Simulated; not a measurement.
# Se8Cu4W4, revPBE: a self-consistent calculation at fixed positions

Program: an electronic-structure code (development build), plane waves with its own PAW datasets. The cell is a known structure type with other elements put in, then strained and with its atoms displaced. It was generated, and needn't be a real material.

## Input

Lengths are in Å, energies in eV and positions fractional. Keys for the starting density, mixing and convergence are left out.

```yaml
crystal:
  lattice:
    - [6.187985, 0.033727, -0.039659]
    - [0.037557, 6.960083, -0.000689]
    - [-0.88512, -0.005247, 6.52412]
  atoms:
    - { symbol: Se, position: [0.598133, 0.256203, 0.998503] }
    - { symbol: Se, position: [0.441378, 0.776833, 0.468935] }
    - { symbol: Se, position: [0.43316, 0.726694, 0.994752] }
    - { symbol: Se, position: [0.612692, 0.226362, 0.512292] }
    - { symbol: Se, position: [0.109674, 0.382539, 0.290782] }
    - { symbol: Se, position: [0.908041, 0.899193, 0.207733] }
    - { symbol: Se, position: [0.875156, 0.582688, 0.716899] }
    - { symbol: Se, position: [0.106175, 0.098579, 0.768322] }
    - { symbol: Cu, position: [0.086525, 0.651378, 0.044927] }
    - { symbol: Cu, position: [0.917691, 0.153477, 0.467565] }
    - { symbol: Cu, position: [0.959035, 0.328523, 0.998776] }
    - { symbol: Cu, position: [0.082743, 0.842457, 0.562297] }
    - { symbol: W, position: [0.281499, 0.080376, 0.195652] }
    - { symbol: W, position: [0.69785, 0.532764, 0.31084] }
    - { symbol: W, position: [0.712376, 0.9595, 0.795476] }
    - { symbol: W, position: [0.33182, 0.455362, 0.699509] }
kpoints:
  mp_grid: { grid: [3, 3, 3], shift: [0.0, 0.5, 0.5] }
magnetization:
  spin_polarized: false
scf:
  occupations: { method: cold, width: 0.0496 }
  lower_state_search: "off"
hamiltonian:
  pseudopotentials: { kind: paw }
  xc: revpbe
basis:
  ecutwfc: 420
```

## Result

- Free energy: -111867.8149 eV per cell, -6991.7384 eV per atom (its zero depends on the PAW datasets)
- Energy extrapolated to zero smearing: -111867.8149 eV per cell
- Valence electrons: 260
- k-points at the start of the run: 14
- Spin: not polarised

Electrons near each atom are the smooth valence density's integral over a sphere (radii in Å: Se 1.40, Cu 1.40, W 1.40). The spheres may overlap, only waves up to 11 Å⁻¹ are summed, and the values aren't ionic charges.

| Atom | Electrons |
|---|---|
| Se 1 | 15.20 |
| Se 2 | 15.10 |
| Se 3 | 15.10 |
| Se 4 | 15.57 |
| Se 5 | 15.63 |
| Se 6 | 15.22 |
| Se 7 | 15.12 |
| Se 8 | 15.40 |
| Cu 9 | 18.84 |
| Cu 10 | 19.46 |
| Cu 11 | 19.23 |
| Cu 12 | 18.83 |
| W 13 | 12.20 |
| W 14 | 12.18 |
| W 15 | 12.20 |
| W 16 | 12.05 |

Long-wave Fourier components of the smooth valence density, as its integral over the cell times exp(-iG·r), in electrons:

| h k l | d, Å | Re | Im |
|---|---|---|---|
| 0 1 0 | 6.960 | 2.08 | -7.25 |
| 0 0 1 | 6.518 | -0.68 | -1.65 |
| 1 0 0 | 6.126 | 43.6 | 2.70 |
| 1 0 -1 | 4.815 | 5.54 | -3.02 |
| 0 1 -1 | 4.758 | -16.7 | -3.35 |
| 0 1 1 | 4.757 | -23.5 | 3.79 |
| 1 1 0 | 4.623 | 24.1 | -5.07 |
| 1 -1 0 | 4.574 | -14.8 | 7.69 |
| 1 0 1 | 4.180 | -0.24 | -9.47 |
| 1 1 -1 | 3.976 | -15.6 | -1.42 |
| 1 -1 -1 | 3.944 | -21.6 | 1.02 |
| 1 1 1 | 3.595 | -30.7 | 8.55 |
| 1 -1 1 | 3.572 | -14.7 | 6.21 |
| 0 2 0 | 3.480 | -29.2 | -4.37 |

This state isn't known to be the ground state.
